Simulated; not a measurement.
# Zr4Ir4, a composed functional: a self-consistent calculation at fixed positions

Program: an electronic-structure code (development build), plane waves with its own PAW datasets. The cell is a known structure type with other elements put in, at an estimated volume. It was generated, and needn't be a real material.

## Input

Lengths are in Å, energies in eV and positions fractional. Keys for the starting density, mixing and convergence are left out.

```yaml
crystal:
  lattice:
    - [6.623128, 0.0, 0.0]
    - [0.0, 4.405429, 0.0]
    - [0.0, 0.0, 5.374424]
  atoms:
    - { symbol: Zr, position: [0.18, 0.25, 0.12] }
    - { symbol: Zr, position: [0.32, 0.75, 0.62] }
    - { symbol: Zr, position: [0.68, 0.25, 0.38] }
    - { symbol: Zr, position: [0.82, 0.75, 0.88] }
    - { symbol: Ir, position: [0.032, 0.25, 0.61] }
    - { symbol: Ir, position: [0.468, 0.75, 0.11] }
    - { symbol: Ir, position: [0.532, 0.25, 0.89] }
    - { symbol: Ir, position: [0.968, 0.75, 0.39] }
kpoints:
  mp_grid: { grid: [2, 3, 2], shift: [0, 0, 0] }
magnetization:
  spin_polarized: false
scf:
  occupations: { method: fermi_dirac, width: 0.0294 }
hamiltonian:
  pseudopotentials: { kind: paw }
  xc:
    exchange: pbe
    correlation: pbe
    exx: { coeff: 0.279, omega: 0.204 }
basis:
  ecutwfc: 420
```

## Result

The hybrid ran on the mesh above. Its free energy and density were then corrected to a 3×4×4 mesh, by adding the change that a PBE run showed between the two meshes.

- Free energy: -64499.9735 eV per cell, -8062.4967 eV per atom (its zero depends on the PAW datasets)
- Valence electrons: 116
- k-points at the start of the run: 8
- Spin: not polarised

Electrons near each atom are the smooth valence density's integral over a sphere (radii in Å: Zr 1.40, Ir 1.40). The spheres may overlap, only waves up to 11 Å⁻¹ are summed, and the values aren't ionic charges.

| Atom | Electrons |
|---|---|
| Zr 1 | 9.95 |
| Zr 2 | 9.95 |
| Zr 3 | 9.95 |
| Zr 4 | 9.95 |
| Ir 5 | 16.29 |
| Ir 6 | 16.29 |
| Ir 7 | 16.29 |
| Ir 8 | 16.29 |

Long-wave Fourier components of the smooth valence density, as the integral over the cell of the density times exp(-iG·r), in electrons:

| h k l | d, Å | Re | Im |
|---|---|---|---|
| 1 0 1 | 4.173 | -28.8 | 0.00 |
| 1 0 -1 | 4.173 | -28.8 | 0.00 |
| 0 1 1 | 3.407 | 10.3 | 0.00 |
| 0 1 -1 | 3.407 | -10.3 | 0.00 |
| 2 0 0 | 3.312 | 23.6 | 0.00 |
| 1 1 1 | 3.030 | -9.44 | 0.00 |
| 1 1 -1 | 3.030 | -9.44 | 0.00 |
| 1 -1 1 | 3.030 | 9.44 | 0.00 |
| 1 -1 -1 | 3.030 | 9.44 | 0.00 |
| 2 0 1 | 2.819 | -2.05 | 0.00 |
| 2 0 -1 | 2.819 | 2.05 | 0.00 |
| 0 0 2 | 2.687 | 7.84 | 0.00 |
| 2 1 0 | 2.647 | -28.8 | 0.00 |
| 2 -1 0 | 2.647 | 28.8 | 0.00 |

This state isn't known to be the ground state.
